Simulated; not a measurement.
# CeC, PBE: a self-consistent calculation at fixed positions

Program: an electronic-structure code (development build), plane waves with its own PAW datasets. The cell is a known structure type with other elements put in, then strained and with its atoms displaced. It was generated, and needn't be a real material.

## Input

Lengths are in Å, energies in eV and positions fractional. Keys for the starting density, mixing and convergence are left out.

```yaml
crystal:
  lattice:
    - [0.066746, 2.504243, 2.395751]
    - [2.518978, 0.026105, 2.436393]
    - [2.494623, 2.52053, 0.050459]
  atoms:
    - { symbol: Ce, position: [0.983674, 0.01107, 0.984242] }
    - { symbol: C, position: [0.509593, 0.502882, 0.496981] }
kpoints:
  mp_grid: { grid: [6, 6, 6], shift: [0.0, 0.0, 0.0] }
magnetization:
  spin_polarized: false
scf:
  occupations: { method: fermi_dirac }
  lower_state_search: "off"
hamiltonian:
  pseudopotentials: { kind: paw }
  xc: pbe
basis:
  ecutwfc: 420
```

## Result

- Free energy: -6826.2426 eV per cell, -3413.1213 eV per atom (its zero depends on the PAW datasets)
- Energy extrapolated to zero smearing: -6826.2102 eV per cell
- Valence electrons: 16
- k-points at the start of the run: 112
- Spin: not polarised

Electrons near each atom are the smooth valence density's integral over a sphere (radii in Å: Ce 1.40, C 1.06). The spheres may overlap, only waves up to 11 Å⁻¹ are summed, and the values aren't ionic charges.

| Atom | Electrons |
|---|---|
| Ce 1 | 9.70 |
| C 2 | 3.81 |

Long-wave Fourier components of the smooth valence density, as its integral over the cell times exp(-iG·r), in electrons:

| h k l | d, Å | Re | Im |
|---|---|---|---|
| 1 1 1 | 2.888 | 1.88 | 0.72 |
| 0 1 0 | 2.849 | 1.84 | -0.25 |
| 0 0 1 | 2.808 | 1.76 | 0.37 |
| 1 0 0 | 2.785 | 1.72 | 0.56 |
| 1 0 1 | 2.499 | 4.98 | 0.52 |
| 0 1 1 | 2.472 | 4.92 | 0.09 |
| 1 1 0 | 2.390 | 4.54 | -0.06 |
| 1 1 2 | 1.772 | 1.43 | 0.11 |
| 1 2 1 | 1.751 | 1.35 | -0.03 |
| 1 -1 0 | 1.743 | 1.29 | 0.06 |
| 2 1 1 | 1.730 | 1.22 | 0.03 |
| 0 1 -1 | 1.724 | 1.20 | -0.11 |
| 1 0 -1 | 1.687 | 1.01 | -0.05 |
| 2 1 2 | 1.513 | -0.61 | 0.00 |

This state isn't known to be the ground state.
